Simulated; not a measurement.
# Ge2Ti2Y2, r2SCAN with spin-orbit coupling: a self-consistent calculation at fixed positions

Program: an electronic-structure code (development build), plane waves with its own PAW datasets. The cell is strained, with displaced atoms. It was generated, and needn't be a real material.

## Input

Lengths are in Å, energies in eV and positions fractional. Keys for the starting density, mixing and convergence are left out.

```yaml
crystal:
  lattice:
    - [0.007473, 4.006185, -0.002787]
    - [4.019982, 0.007473, -0.000833]
    - [2.015297, 2.012081, -7.557243]
  atoms:
    - { symbol: Ge, position: [0.132874, 0.144092, 0.719322] }
    - { symbol: Ge, position: [0.866724, 0.866938, 0.285641] }
    - { symbol: Ti, position: [0.523521, 0.994404, 0.998473], spin: 1, spin_axis: [-0.42925, 0.7095, 0.55888] }
    - { symbol: Ti, position: [0.00305, 0.507215, 0.005188], spin: 1, spin_axis: [-0.42925, 0.7095, 0.55888] }
    - { symbol: "Y", position: [0.343263, 0.343674, 0.317871] }
    - { symbol: "Y", position: [0.657104, 0.656845, 0.673469] }
kpoints:
  mp_grid: { grid: [5, 5, 3], shift: [0.0, 0.5, 0.0] }
magnetization:
  noncollinear: true
  spin_orbit: true
scf:
  occupations: { method: fermi_dirac, width: 0.0631 }
hamiltonian:
  pseudopotentials: { kind: paw_fr }
  xc: r2scan
basis:
  ecutwfc: 500
```

## Result

- Free energy: -21321.6595 eV per cell, -3553.6099 eV per atom (its zero depends on the PAW datasets)
- Energy extrapolated to zero smearing: -21321.6422 eV per cell
- Valence electrons: 74
- k-points at the start of the run: 75
- Spin: spinor wavefunctions
- Total spin moment of the cell: about (-1.7, 2.8, 2.2) μB

Electrons near each atom are the smooth valence density's integral over a sphere (radii in Å: Ge 1.40, Ti 1.40, Y 1.40). The spheres may overlap, only waves up to 11 Å⁻¹ are summed, and the values aren't ionic charges. The spin moments are the program's own, under a smooth weight round each atom that overlaps its neighbours', so an atom can show some of a neighbour's spin and they needn't add up to the total.

| Atom | Electrons | Spin moment (x, y, z), μB |
|---|---|---|
| Ge 1 | 13.22 | 0.02, -0.03, -0.02 |
| Ge 2 | 13.24 | 0.02, -0.03, -0.02 |
| Ti 3 | 10.83 | -0.50, 0.82, 0.65 |
| Ti 4 | 10.83 | -0.50, 0.83, 0.65 |
| Y 5 | 8.98 | -0.07, 0.12, 0.09 |
| Y 6 | 8.94 | -0.06, 0.10, 0.08 |

Long-wave Fourier components of the smooth valence density, as its integral over the cell times exp(-iG·r), in electrons:

| h k l | d, Å | Re | Im |
|---|---|---|---|
| 0 0 1 | 7.555 | 8.08 | -0.40 |
| 0 1 1 | 3.885 | 6.71 | 0.21 |
| 0 1 0 | 3.884 | 6.70 | 0.22 |
| 1 0 1 | 3.874 | 6.14 | 0.41 |
| 1 0 0 | 3.871 | 7.41 | 1.16 |
| 0 0 2 | 3.778 | -11.2 | -0.20 |
| 0 1 2 | 3.143 | -7.02 | 3.03 |
| 0 1 -1 | 3.141 | -6.80 | 0.32 |
| 1 0 2 | 3.138 | -7.35 | 1.49 |
| 1 0 -1 | 3.133 | -6.37 | 0.71 |
| 1 1 1 | 2.843 | 14.8 | 0.71 |
| 1 -1 0 | 2.832 | 14.8 | 1.76 |
| 1 1 2 | 2.662 | -22.4 | 1.58 |
| 1 1 0 | 2.660 | -19.0 | 1.27 |

This state isn't known to be the ground state.
